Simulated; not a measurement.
# Ca2Cu4S6, PBE: a self-consistent calculation at fixed positions

Program: an electronic-structure code (development build), plane waves with its own PAW datasets. The cell is a known structure type with other elements put in, at an estimated volume. It was generated, and needn't be a real material.

## Input

Lengths are in Å, energies in eV and positions fractional. Keys for the starting density, mixing and convergence are left out.

```yaml
crystal:
  lattice:
    - [0.0, 3.71985, 0.0]
    - [9.267436, -1.859925, 0.0]
    - [0.677186, 0.0, -6.597998]
  atoms:
    - { symbol: Ca, position: [0.35328, 0.70656, 0.0604] }
    - { symbol: Ca, position: [0.64672, 0.29344, 0.9396] }
    - { symbol: Cu, position: [0.28715, 0.5743, 0.4291] }
    - { symbol: Cu, position: [0.71285, 0.4257, 0.5709] }
    - { symbol: S, position: [0.24744, 0.49488, 0.79081] }
    - { symbol: S, position: [0.75256, 0.50512, 0.20919] }
    - { symbol: Cu, position: [0.04457, 0.08914, 0.8456] }
    - { symbol: Cu, position: [0.95543, 0.91086, 0.1544] }
    - { symbol: S, position: [0.41811, 0.83622, 0.36949] }
    - { symbol: S, position: [0.58189, 0.16378, 0.63051] }
    - { symbol: S, position: [0.08826, 0.17652, 0.17152] }
    - { symbol: S, position: [0.91174, 0.82348, 0.82848] }
kpoints:
  mp_grid: { grid: [5, 2, 3], shift: [0.0, 0.5, 0.0] }
magnetization:
  spin_polarized: false
scf:
  occupations: { method: cold, width: 0.0477 }
  lower_state_search: "off"
hamiltonian:
  pseudopotentials: { kind: paw }
  xc: pbe
total_charge: 1
basis:
  ecutwfc: 420
```

## Result

- Free energy: -35558.2905 eV per cell, -2963.1909 eV per atom (its zero depends on the PAW datasets)
- Energy extrapolated to zero smearing: -35558.2916 eV per cell
- Valence electrons: 131
- k-points at the start of the run: 15
- Spin: not polarised

Electrons near each atom are the smooth valence density's integral over a sphere (radii in Å: Ca 1.40, Cu 1.40, S 1.32). The spheres may overlap, only waves up to 11 Å⁻¹ are summed, and the values aren't ionic charges.

| Atom | Electrons |
|---|---|
| Ca 1 | 8.85 |
| Ca 2 | 8.85 |
| Cu 3 | 18.56 |
| Cu 4 | 18.56 |
| S 5 | 5.27 |
| S 6 | 5.27 |
| Cu 7 | 18.55 |
| Cu 8 | 18.55 |
| S 9 | 5.19 |
| S 10 | 5.19 |
| S 11 | 5.20 |
| S 12 | 5.20 |

Long-wave Fourier components of the smooth valence density, as its integral over the cell times exp(-iG·r), in electrons:

| h k l | d, Å | Re | Im |
|---|---|---|---|
| 0 1 0 | 9.219 | -7.03 | 0.00 |
| 0 0 1 | 6.598 | 4.38 | 0.00 |
| 0 1 1 | 5.645 | 63.3 | 0.00 |
| 0 1 -1 | 5.124 | 10.4 | 0.00 |
| 0 2 0 | 4.609 | 20.9 | 0.00 |
| 0 2 1 | 3.974 | -9.24 | 0.00 |
| 1 0 0 | 3.646 | 14.8 | 0.00 |
| 1 -1 0 | 3.646 | 14.8 | 0.00 |
| 0 2 -1 | 3.610 | -26.5 | 0.00 |
| 0 0 2 | 3.299 | 7.84 | 0.00 |
| 1 0 1 | 3.219 | 13.2 | 0.00 |
| 1 -1 -1 | 3.219 | 13.1 | 0.00 |
| 0 1 2 | 3.212 | -21.6 | 0.00 |
| 1 1 0 | 3.182 | 49.1 | 0.00 |

This state isn't known to be the ground state.
